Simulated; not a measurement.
# SrOCN, PBE with spin-orbit coupling: a self-consistent calculation at fixed positions

Program: an electronic-structure code (development build), plane waves with its own PAW datasets. The cell is a known structure type with other elements put in, at an estimated volume, with no exact symmetry. It was generated, and needn't be a real material.

## Input

Lengths are in Å, energies in eV and positions fractional. Keys for the starting density, mixing and convergence are left out.

```yaml
crystal:
  lattice:
    - [1.28600797, -3.54399998, -0.05422638]
    - [0.02748183, 1.94737822, -3.29551094]
    - [4.77411228, 3.58083783, 0.02792697]
  atoms:
    - { symbol: Sr, position: [0.467174, 0.509956, 0.484231] }
    - { symbol: O, position: [0.952387, 0.095363, 0.768989] }
    - { symbol: C, position: [0.018237, 0.01158, 0.974805] }
    - { symbol: "N", position: [0.019123, 0.86865, 0.224783] }
kpoints:
  mp_grid: { grid: [6, 5, 3], shift: [0.5, 0.5, 0.0] }
magnetization:
  noncollinear: true
  spin_orbit: true
scf:
  occupations: { method: fermi_dirac }
hamiltonian:
  pseudopotentials: { kind: paw_fr }
  xc: pbe
basis:
  ecutwfc: 420
```

## Result

- Free energy: -4746.4544 eV per cell, -1186.6136 eV per atom (its zero depends on the PAW datasets)
- Energy extrapolated to zero smearing: -4746.4193 eV per cell
- Valence electrons: 25
- k-points at the start of the run: 45
- Spin: spinor wavefunctions, with every site's spin moment under 0.01 μB

Electrons near each atom are the smooth valence density's integral over a sphere (radii in Å: Sr 1.40, O 0.95, C 1.06, N 1.02). The spheres may overlap, only waves up to 11 Å⁻¹ are summed, and the values aren't ionic charges.

| Atom | Electrons |
|---|---|
| Sr 1 | 8.09 |
| O 2 | 6.10 |
| C 3 | 5.16 |
| N 4 | 4.92 |

Long-wave Fourier components of the smooth valence density, as its integral over the cell times exp(-iG·r), in electrons:

| h k l | d, Å | Re | Im |
|---|---|---|---|
| 0 0 1 | 5.590 | -2.92 | 0.59 |
| 0 1 0 | 3.322 | 3.52 | 0.24 |
| 1 0 0 | 3.289 | 5.32 | -0.45 |
| 1 -1 -1 | 3.181 | 4.40 | -2.07 |
| 0 1 1 | 3.150 | 13.0 | 1.78 |
| 1 0 -1 | 3.083 | 9.59 | -0.79 |
| 1 -1 0 | 3.044 | 11.5 | 1.79 |
| 0 0 2 | 2.795 | -1.15 | 1.32 |
| 1 0 1 | 2.638 | 4.95 | 2.18 |
| 0 1 -1 | 2.631 | 1.84 | -2.26 |
| 1 -1 -2 | 2.550 | 2.79 | -1.13 |
| 0 1 2 | 2.391 | -5.52 | 0.24 |
| 1 -1 1 | 2.351 | -6.07 | -0.23 |
| 1 0 -2 | 2.344 | -7.50 | -1.48 |

This state isn't known to be the ground state.
